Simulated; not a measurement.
# Tl4Pd2Sr2, PBEsol: a self-consistent calculation at fixed positions

Program: an electronic-structure code (development build), plane waves with its own PAW datasets. The cell is strained, with displaced atoms. It was generated, and needn't be a real material.

## Input

Lengths are in Å, energies in eV and positions fractional. Keys for the starting density, mixing and convergence are left out.

```yaml
crystal:
  lattice:
    - [4.592066, -0.001094, 0.000361]
    - [2.297372, -5.616256, -0.001042]
    - [-0.000654, -0.00181, -8.329664]
  atoms:
    - { symbol: Tl, position: [0.132475, 0.70636, 0.442573] }
    - { symbol: Tl, position: [0.829793, 0.296606, 0.95425] }
    - { symbol: Tl, position: [0.817013, 0.291835, 0.554436] }
    - { symbol: Tl, position: [0.114221, 0.717798, 0.025248] }
    - { symbol: Pd, position: [0.258843, 0.45734, 0.76562] }
    - { symbol: Pd, position: [0.709724, 0.566711, 0.258675] }
    - { symbol: Sr, position: [0.467363, 0.106396, 0.252557] }
    - { symbol: Sr, position: [0.530243, 0.869538, 0.773844] }
kpoints:
  mp_grid: { grid: [4, 3, 2], shift: [0.0, 0.5, 0.0] }
magnetization:
  spin_polarized: false
scf:
  occupations: { method: fermi_dirac }
  lower_state_search: "off"
hamiltonian:
  pseudopotentials: { kind: paw }
  xc: pbesol
basis:
  ecutwfc: 420
```

## Result

- Free energy: -65983.5933 eV per cell, -8247.9492 eV per atom (its zero depends on the PAW datasets)
- Energy extrapolated to zero smearing: -65983.5125 eV per cell
- Valence electrons: 108
- k-points at the start of the run: 14
- Spin: not polarised

Electrons near each atom are the smooth valence density's integral over a sphere (radii in Å: Tl 1.40, Pd 1.40, Sr 1.40). The spheres may overlap, only waves up to 11 Å⁻¹ are summed, and the values aren't ionic charges.

| Atom | Electrons |
|---|---|
| Tl 1 | 11.30 |
| Tl 2 | 11.33 |
| Tl 3 | 11.29 |
| Tl 4 | 11.38 |
| Pd 5 | 17.27 |
| Pd 6 | 17.20 |
| Sr 7 | 8.02 |
| Sr 8 | 8.03 |

Long-wave Fourier components of the smooth valence density, as its integral over the cell times exp(-iG·r), in electrons:

| h k l | d, Å | Re | Im |
|---|---|---|---|
| 0 0 1 | 8.330 | 2.72 | 1.12 |
| 0 1 0 | 5.616 | -29.5 | 3.32 |
| 0 1 1 | 4.657 | 11.7 | -1.21 |
| 0 1 -1 | 4.655 | -11.3 | 2.54 |
| 1 1 0 | 4.251 | 6.94 | 2.44 |
| 1 0 0 | 4.250 | 4.60 | 3.13 |
| 0 0 2 | 4.165 | -10.3 | 8.80 |
| 1 1 1 | 3.787 | -14.8 | 2.90 |
| 1 1 -1 | 3.787 | 12.1 | -0.33 |
| 1 0 -1 | 3.786 | -15.6 | -3.66 |
| 1 0 1 | 3.785 | 17.6 | 0.33 |
| 0 1 2 | 3.346 | 5.41 | -4.81 |
| 0 1 -2 | 3.345 | 13.8 | 1.82 |
| 1 1 2 | 2.975 | 23.7 | 2.02 |

This state isn't known to be the ground state.
